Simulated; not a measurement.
# NiBe2Se4, PBE: a self-consistent calculation at fixed positions

Program: an electronic-structure code (development build), plane waves with its own PAW datasets. The cell is a known structure type with other elements put in, then strained and with its atoms displaced. It was generated, and needn't be a real material.

## Input

Lengths are in Å, energies in eV and positions fractional. Keys for the starting density, mixing and convergence are left out.

```yaml
crystal:
  lattice:
    - [-0.006639, 3.545042, -0.003146]
    - [6.145914, -0.01153, 0.011263]
    - [-2.981227, 1.783211, -5.792015]
  atoms:
    - { symbol: Ni, position: [0.520976, 0.525539, 0.006309] }
    - { symbol: Be, position: [0.241434, 0.774169, 0.523229] }
    - { symbol: Be, position: [0.737473, 0.231836, 0.482887] }
    - { symbol: Se, position: [0.856364, 0.475571, 0.253183] }
    - { symbol: Se, position: [0.083063, 0.510259, 0.731592] }
    - { symbol: Se, position: [0.370617, 0.955343, 0.216259] }
    - { symbol: Se, position: [0.644521, 0.076717, 0.762373] }
kpoints:
  mp_grid: { grid: [5, 4, 3], shift: [0.5, 0.5, 0.5] }
magnetization:
  spin_polarized: false
scf:
  occupations: { method: fermi_dirac }
  lower_state_search: "off"
hamiltonian:
  pseudopotentials: { kind: paw }
  xc: pbe
basis:
  ecutwfc: 420
```

## Result

- Free energy: -27902.2468 eV per cell, -3986.0353 eV per atom (its zero depends on the PAW datasets)
- Energy extrapolated to zero smearing: -27902.1684 eV per cell
- Valence electrons: 86
- k-points at the start of the run: 30
- Spin: not polarised

Electrons near each atom are the smooth valence density's integral over a sphere (radii in Å: Ni 1.38, Be 1.31, Se 1.40). The spheres may overlap, only waves up to 11 Å⁻¹ are summed, and the values aren't ionic charges.

| Atom | Electrons |
|---|---|
| Ni 1 | 17.75 |
| Be 2 | 1.50 |
| Be 3 | 1.69 |
| Se 4 | 14.97 |
| Se 5 | 15.04 |
| Se 6 | 14.94 |
| Se 7 | 14.96 |

Long-wave Fourier components of the smooth valence density, as its integral over the cell times exp(-iG·r), in electrons:

| h k l | d, Å | Re | Im |
|---|---|---|---|
| 0 0 1 | 5.785 | 15.9 | -0.41 |
| 0 1 0 | 5.460 | -17.6 | -1.26 |
| 0 1 -1 | 5.395 | -17.7 | 3.06 |
| 1 0 1 | 3.391 | -20.0 | 5.36 |
| 1 0 0 | 3.388 | -12.0 | 6.00 |
| 0 1 1 | 3.288 | -3.56 | 2.39 |
| 0 1 -2 | 3.245 | -14.1 | 5.24 |
| 1 -1 1 | 3.076 | -9.10 | -3.83 |
| 0 2 -1 | 3.073 | -4.38 | -0.67 |
| 1 1 0 | 3.066 | -7.54 | -6.37 |
| 0 0 2 | 2.893 | -26.9 | -5.84 |
| 0 2 0 | 2.730 | 45.8 | -5.29 |
| 1 -1 0 | 2.722 | -22.2 | -3.09 |
| 1 1 1 | 2.719 | -21.6 | -6.51 |

This state isn't known to be the ground state.
